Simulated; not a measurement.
# C2OBH7, r2SCAN: a self-consistent calculation at fixed positions

Program: an electronic-structure code (development build), plane waves with its own PAW datasets. The system is an isolated atom, molecule or cluster in a periodic box.

## Input

Lengths are in Å, energies in eV and positions fractional. Keys for the starting density, mixing and convergence are left out.

```yaml
crystal:
  lattice:
    - [10.597403, 0.0, 0.0]
    - [0.0, 11.144693, 0.0]
    - [0.0, 0.0, 10.020416]
  atoms:
    - { symbol: C, position: [0.418560799, 0.421277948, 0.579479208] }
    - { symbol: O, position: [0.447913923, 0.439990093, 0.446607358] }
    - { symbol: B, position: [0.466601879, 0.57191277, 0.421949993] }
    - { symbol: C, position: [0.583676394, 0.621217847, 0.516680344] }
    - { symbol: H, position: [0.508051015, 0.452882961, 0.642726206] }
    - { symbol: H, position: [0.337821665, 0.477575867, 0.610179291] }
    - { symbol: H, position: [0.385577659, 0.321232006, 0.584986133] }
    - { symbol: H, position: [0.430443511, 0.63300768, 0.357273794] }
    - { symbol: H, position: [0.563647399, 0.677131318, 0.610228287] }
    - { symbol: H, position: [0.662178335, 0.554088161, 0.534705712] }
    - { symbol: H, position: [0.653096475, 0.678767994, 0.459937711] }
kpoints:
  mp_grid: { grid: [1, 1, 1], shift: [0.0, 0.0, 0.0] }
magnetization:
  spin_polarized: false
scf:
  occupations: { method: fermi_dirac, width: 0.0168 }
  lower_state_search: "off"
hamiltonian:
  pseudopotentials: { kind: paw }
  xc: r2scan
basis:
  ecutwfc: 500
```

## Result

- Free energy: -1339.1218 eV per cell, -121.7383 eV per atom (its zero depends on the PAW datasets)
- Energy extrapolated to zero smearing: -1339.1218 eV per cell
- Valence electrons: 24
- k-points at the start of the run: 1
- Spin: not polarised

Electrons near each atom are the smooth valence density's integral over a sphere (radii in Å: C 1.06, O 0.95, B 1.15, H 0.66). The spheres may overlap, only waves up to 11 Å⁻¹ are summed, and the values aren't ionic charges.

| Atom | Electrons |
|---|---|
| C 1 | 4.66 |
| O 2 | 5.96 |
| B 3 | 3.60 |
| C 4 | 4.40 |
| H 5 | 0.78 |
| H 6 | 0.88 |
| H 7 | 0.80 |
| H 8 | 0.96 |
| H 9 | 0.80 |
| H 10 | 0.82 |
| H 11 | 0.83 |

Long-wave Fourier components of the smooth valence density, as its integral over the cell times exp(-iG·r), in electrons:

| h k l | d, Å | Re | Im |
|---|---|---|---|
| 0 1 0 | 11.145 | -18.9 | 1.29 |
| 1 0 0 | 10.597 | -20.0 | -2.22 |
| 0 0 1 | 10.020 | -20.5 | 0.59 |
| 1 1 0 | 7.680 | 11.6 | 1.67 |
| 1 -1 0 | 7.680 | 20.1 | 3.29 |
| 0 1 1 | 7.451 | 17.3 | -1.44 |
| 0 1 -1 | 7.451 | 14.9 | -0.88 |
| 1 0 1 | 7.281 | 17.0 | 1.38 |
| 1 0 -1 | 7.281 | 17.0 | 1.53 |
| 1 1 1 | 6.095 | -10.5 | -2.30 |
| 1 1 -1 | 6.095 | -8.73 | 0.08 |
| 1 -1 1 | 6.095 | -16.4 | -1.62 |
| 1 -1 -1 | 6.095 | -18.3 | -3.37 |
| 0 2 0 | 5.572 | 7.94 | 0.10 |

This state isn't known to be the ground state.
